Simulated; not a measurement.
# Bi2Ba2Sb2NaO6, a composed functional: a self-consistent calculation at fixed positions

Program: an electronic-structure code (development build), plane waves with its own PAW datasets. The cell is a stack of two films. It was generated, and needn't be a real material.

## Input

Lengths are in Å, energies in eV and positions fractional. Keys for the starting density, mixing and convergence are left out.

```yaml
crystal:
  lattice:
    - [4.760831, -0.044309, 0.026878]
    - [-2.332695, -5.163962, -0.021303]
    - [0.060875, 0.016539, 11.119538]
  atoms:
    - { symbol: Bi, position: [0.241527, 0.605295, 0.300995] }
    - { symbol: Ba, position: [0.58228, 0.266984, 0.469491] }
    - { symbol: Ba, position: [0.91385, 0.958758, 0.131918] }
    - { symbol: Sb, position: [0.635756, 0.391763, 0.123982] }
    - { symbol: Sb, position: [0.867926, 0.840013, 0.482255] }
    - { symbol: Bi, position: [0.367623, 0.711224, 0.943636] }
    - { symbol: Na, position: [0.700959, 0.385466, 0.753969] }
    - { symbol: O, position: [0.086601, 0.371728, 0.660777] }
    - { symbol: O, position: [0.295388, 0.988613, 0.662423] }
    - { symbol: O, position: [0.702228, 0.7782, 0.660763] }
    - { symbol: O, position: [0.302725, 0.383735, 0.846644] }
    - { symbol: O, position: [0.09011, 0.770023, 0.852449] }
    - { symbol: O, position: [0.678574, 0.974703, 0.850854] }
kpoints:
  mp_grid: { grid: [4, 4, 2], shift: [0.5, 0.5, 0.5] }
magnetization:
  spin_polarized: false
scf:
  occupations: { method: fermi_dirac }
  lower_state_search: "off"
hamiltonian:
  pseudopotentials: { kind: paw }
  xc:
    exchange: { pbe: { weight: 1.0, kappa: 0.916, mu: 0.107 } }
    correlation: pbe
basis:
  ecutwfc: 420
```

## Result

- Free energy: -53633.8280 eV per cell, -4125.6791 eV per atom (its zero depends on the PAW datasets)
- Energy extrapolated to zero smearing: -53633.5646 eV per cell
- Valence electrons: 125
- k-points at the start of the run: 16
- Spin: not polarised

Electrons near each atom are the smooth valence density's integral over a sphere (radii in Å: Bi 1.40, Ba 1.40, Sb 1.40, Na 1.40, O 0.95). The spheres may overlap, only waves up to 11 Å⁻¹ are summed, and the values aren't ionic charges.

| Atom | Electrons |
|---|---|
| Bi 1 | 12.84 |
| Ba 2 | 7.44 |
| Ba 3 | 7.48 |
| Sb 4 | 13.11 |
| Sb 5 | 13.08 |
| Bi 6 | 13.67 |
| Na 7 | 8.55 |
| O 8 | 5.21 |
| O 9 | 5.19 |
| O 10 | 5.29 |
| O 11 | 5.42 |
| O 12 | 5.60 |
| O 13 | 5.48 |

Long-wave Fourier components of the smooth valence density, as its integral over the cell times exp(-iG·r), in electrons:

| h k l | d, Å | Re | Im |
|---|---|---|---|
| 0 0 1 | 11.119 | 3.29 | 9.61 |
| 0 0 2 | 5.559 | -3.15 | 2.31 |
| 0 1 0 | 5.185 | -10.7 | 15.4 |
| 0 1 -1 | 4.705 | -8.31 | -6.40 |
| 0 1 1 | 4.694 | -7.54 | 7.46 |
| 1 0 0 | 4.357 | -6.86 | 5.41 |
| 1 -1 0 | 4.296 | 1.25 | -1.48 |
| 1 0 1 | 4.069 | -12.1 | -8.42 |
| 1 0 -1 | 4.044 | -11.7 | -4.89 |
| 1 -1 1 | 4.023 | -9.38 | 4.02 |
| 1 -1 -1 | 3.992 | -7.59 | 6.31 |
| 0 1 -2 | 3.798 | 28.5 | 12.0 |
| 0 1 2 | 3.786 | -2.84 | 7.78 |
| 0 0 3 | 3.706 | -12.2 | -3.73 |

This state isn't known to be the ground state.
